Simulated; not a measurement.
# Se3Au3La3, ωPBEh: a self-consistent calculation at fixed positions

Program: an electronic-structure code (development build), plane waves with its own PAW datasets. The cell is a known structure type with other elements put in, at an estimated volume. It was generated, and needn't be a real material.

## Input

Lengths are in Å, energies in eV and positions fractional. Keys for the starting density, mixing and convergence are left out.

```yaml
crystal:
  lattice:
    - [3.919839, 6.789359, 0.0]
    - [-3.919839, 6.789359, 0.0]
    - [0.0, 0.0, 4.147192]
  atoms:
    - { symbol: Se, position: [0.75076, 0.24924, 0.5] }
    - { symbol: Se, position: [0.24924, 0.0, 0.5] }
    - { symbol: Se, position: [0.0, 0.75076, 0.5] }
    - { symbol: Au, position: [0.0, 0.0, 0.0] }
    - { symbol: La, position: [0.40929, 0.59071, 0.0] }
    - { symbol: La, position: [0.59071, 0.0, 0.0] }
    - { symbol: La, position: [0.0, 0.40929, 0.0] }
    - { symbol: Au, position: [0.6667, 0.6666, 0.5] }
    - { symbol: Au, position: [0.3333, 0.3334, 0.5] }
kpoints:
  mp_grid: { grid: [2, 2, 3], shift: [0, 0, 0] }
magnetization:
  spin_polarized: false
scf:
  occupations: { method: cold, width: 0.1897 }
hamiltonian:
  pseudopotentials: { kind: paw }
  xc: wpbeh
basis:
  ecutwfc: 420
```

## Result

The hybrid ran on the mesh above. Its free energy and density were then corrected to a 3×3×4 mesh, by adding the change that a PBE run showed between the two meshes.

- Free energy: -74590.8621 eV per cell, -8287.8736 eV per atom (its zero depends on the PAW datasets)
- Valence electrons: 138
- k-points at the start of the run: 6
- Spin: not polarised

Electrons near each atom are the smooth valence density's integral over a sphere (radii in Å: Se 1.40, Au 1.40, La 1.40). The spheres may overlap, only waves up to 11 Å⁻¹ are summed, and the values aren't ionic charges.

| Atom | Electrons |
|---|---|
| Se 1 | 14.97 |
| Se 2 | 14.97 |
| Se 3 | 14.97 |
| Au 4 | 17.82 |
| La 5 | 8.07 |
| La 6 | 8.07 |
| La 7 | 8.07 |
| Au 8 | 17.97 |
| Au 9 | 17.97 |

Long-wave Fourier components of the smooth valence density, as its integral over the cell times exp(-iG·r), in electrons:

| h k l | d, Å | Re | Im |
|---|---|---|---|
| 0 1 0 | 6.789 | 8.86 | 0.00 |
| 1 0 0 | 6.789 | 8.87 | 0.00 |
| 1 1 0 | 6.789 | 8.87 | 0.00 |
| 0 0 1 | 4.147 | -35.1 | 0.00 |
| 1 2 0 | 3.920 | 23.1 | -13.8 |
| 1 -1 0 | 3.920 | 23.1 | -13.8 |
| 2 1 0 | 3.920 | 23.1 | 13.8 |
| 0 1 1 | 3.539 | 11.1 | 0.00 |
| 0 1 -1 | 3.539 | 11.1 | 0.00 |
| 1 0 1 | 3.539 | 11.1 | 0.00 |
| 1 0 -1 | 3.539 | 11.1 | 0.00 |
| 1 1 1 | 3.539 | 11.1 | 0.00 |
| 1 1 -1 | 3.539 | 11.1 | 0.00 |
| 0 2 0 | 3.395 | -3.09 | 0.00 |

This state isn't known to be the ground state.
